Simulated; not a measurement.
# H8Ru2Mg4, LDA: a self-consistent calculation at fixed positions

Program: an electronic-structure code (development build), plane waves with its own PAW datasets. The cell is strained, with displaced atoms. It was generated, and needn't be a real material.

## Input

Lengths are in Å, energies in eV and positions fractional. Keys for the starting density, mixing and convergence are left out.

```yaml
crystal:
  lattice:
    - [3.487339, 4.212528, -0.089213]
    - [3.488176, -4.213226, 0.009321]
    - [0.05501, 0.056507, -4.879788]
  atoms:
    - { symbol: H, position: [0.281758, 0.728026, 0.52097] }
    - { symbol: H, position: [0.729686, 0.271616, 0.013995] }
    - { symbol: H, position: [0.726986, 0.288735, 0.489514] }
    - { symbol: H, position: [0.275819, 0.713709, 0.987154] }
    - { symbol: Ru, position: [0.143824, 0.86906, 0.764489] }
    - { symbol: Ru, position: [0.87197, 0.140537, 0.247497] }
    - { symbol: H, position: [0.887471, 0.652469, 0.757486] }
    - { symbol: H, position: [0.12874, 0.340599, 0.25209] }
    - { symbol: H, position: [0.648966, 0.889279, 0.243423] }
    - { symbol: H, position: [0.333125, 0.114498, 0.758472] }
    - { symbol: Mg, position: [0.655545, 0.942937, 0.740354] }
    - { symbol: Mg, position: [0.351048, 0.077914, 0.239884] }
    - { symbol: Mg, position: [0.919526, 0.655545, 0.246836] }
    - { symbol: Mg, position: [0.056407, 0.338963, 0.757032] }
kpoints:
  mp_grid: { grid: [4, 4, 4], shift: [0.0, 0.0, 0.0] }
magnetization:
  spin_polarized: false
scf:
  occupations: { method: tetrahedron }
  lower_state_search: "off"
hamiltonian:
  pseudopotentials: { kind: paw }
  xc: lda
basis:
  ecutwfc: 420
```

## Result

- Free energy: -19252.8140 eV per cell, -1375.2010 eV per atom (its zero depends on the PAW datasets)
- Valence electrons: 80
- k-points at the start of the run: 36
- Spin: not polarised

Electrons near each atom are the smooth valence density's integral over a sphere (radii in Å: H 0.66, Ru 1.40, Mg 1.40). The spheres may overlap, only waves up to 11 Å⁻¹ are summed, and the values aren't ionic charges.

| Atom | Electrons |
|---|---|
| H 1 | 0.68 |
| H 2 | 0.70 |
| H 3 | 0.67 |
| H 4 | 0.68 |
| Ru 5 | 15.79 |
| Ru 6 | 15.74 |
| H 7 | 0.70 |
| H 8 | 0.72 |
| H 9 | 0.70 |
| H 10 | 0.77 |
| Mg 11 | 9.10 |
| Mg 12 | 9.09 |
| Mg 13 | 9.05 |
| Mg 14 | 9.14 |

Long-wave Fourier components of the smooth valence density, as its integral over the cell times exp(-iG·r), in electrons:

| h k l | d, Å | Re | Im |
|---|---|---|---|
| 0 1 0 | 5.374 | 24.1 | -1.76 |
| 1 0 0 | 5.370 | 23.5 | 0.37 |
| 0 0 1 | 4.878 | 2.10 | 0.01 |
| 1 -1 0 | 4.212 | -11.5 | -0.14 |
| 1 0 1 | 3.670 | 12.7 | -1.56 |
| 0 1 1 | 3.616 | -10.3 | 1.15 |
| 0 1 -1 | 3.607 | 11.5 | -1.00 |
| 1 0 -1 | 3.554 | -9.91 | -1.44 |
| 1 1 0 | 3.487 | -3.72 | -1.95 |
| 1 -1 1 | 3.225 | -5.90 | -3.35 |
| 1 -1 -1 | 3.152 | 5.65 | 0.49 |
| 1 1 1 | 2.868 | 0.97 | 0.81 |
| 1 1 -1 | 2.807 | -0.04 | -1.84 |
| 0 2 0 | 2.687 | -1.47 | -1.22 |

This state isn't known to be the ground state.
